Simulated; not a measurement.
# HfF6Rb2, a composed functional: a self-consistent calculation at fixed positions

Program: an electronic-structure code (development build), plane waves with its own PAW datasets. The cell is a slab in vacuum. It was generated, and needn't be a real material.

## Input

Lengths are in Å, energies in eV and positions fractional. Keys for the starting density, mixing and convergence are left out.

```yaml
crystal:
  lattice:
    - [6.157576, 0.0, 0.0]
    - [-3.079615, 5.312626, 0.0]
    - [0.0, 0.0, 14.834663]
  atoms:
    - { symbol: Hf, position: [0.015669, 0.983537, 0.047234] }
    - { symbol: F, position: [0.176953, 0.84486, 0.104317] }
    - { symbol: F, position: [0.153429, 0.349772, 0.09194] }
    - { symbol: F, position: [0.624211, 0.801785, 0.090966] }
    - { symbol: F, position: [0.838393, 0.187395, 0.285166] }
    - { symbol: F, position: [0.360885, 0.192138, 0.278277] }
    - { symbol: F, position: [0.86289, 0.683004, 0.285749] }
    - { symbol: Rb, position: [0.337434, 0.688834, 0.252307] }
    - { symbol: Rb, position: [0.662629, 0.32372, 0.1322] }
kpoints:
  mp_grid: { grid: [4, 4, 1], shift: [0.0, 0.5, 0.0] }
magnetization:
  spin_polarized: false
scf:
  occupations: { method: fermi_dirac }
  lower_state_search: "off"
hamiltonian:
  pseudopotentials: { kind: paw }
  xc: { exchange: r2scan, correlation: pbe }
basis:
  ecutwfc: 500
```

## Result

- Free energy: -27145.1002 eV per cell, -3016.1222 eV per atom (its zero depends on the PAW datasets)
- Energy extrapolated to zero smearing: -27144.9224 eV per cell
- Valence electrons: 86
- k-points at the start of the run: 8
- Spin: not polarised

Electrons near each atom are the smooth valence density's integral over a sphere (radii in Å: Hf 1.40, F 0.96, Rb 1.40). The spheres may overlap, only waves up to 11 Å⁻¹ are summed, and the values aren't ionic charges.

| Atom | Electrons |
|---|---|
| Hf 1 | 24.09 |
| F 2 | 6.83 |
| F 3 | 6.70 |
| F 4 | 6.69 |
| F 5 | 6.54 |
| F 6 | 6.56 |
| F 7 | 6.54 |
| Rb 8 | 7.46 |
| Rb 9 | 7.47 |

Long-wave Fourier components of the smooth valence density, as its integral over the cell times exp(-iG·r), in electrons:

| h k l | d, Å | Re | Im |
|---|---|---|---|
| 0 0 1 | 14.835 | 42.3 | -54.8 |
| 0 0 2 | 7.417 | -0.51 | -31.0 |
| 1 -1 0 | 5.328 | 18.2 | -4.68 |
| 1 0 0 | 5.327 | 20.5 | -3.27 |
| 0 1 0 | 5.313 | 20.6 | 2.53 |
| 1 -1 1 | 5.014 | 16.1 | -3.81 |
| 1 -1 -1 | 5.014 | 22.5 | 1.73 |
| 1 0 1 | 5.014 | 18.2 | -10.1 |
| 1 0 -1 | 5.014 | 19.4 | 0.02 |
| 0 1 1 | 5.002 | 19.6 | -0.73 |
| 0 1 -1 | 5.002 | 19.8 | 9.49 |
| 0 0 3 | 4.945 | 15.6 | -16.9 |
| 1 -1 2 | 4.327 | 20.0 | -7.58 |
| 1 -1 -2 | 4.327 | 19.4 | 10.3 |

This state isn't known to be the ground state.
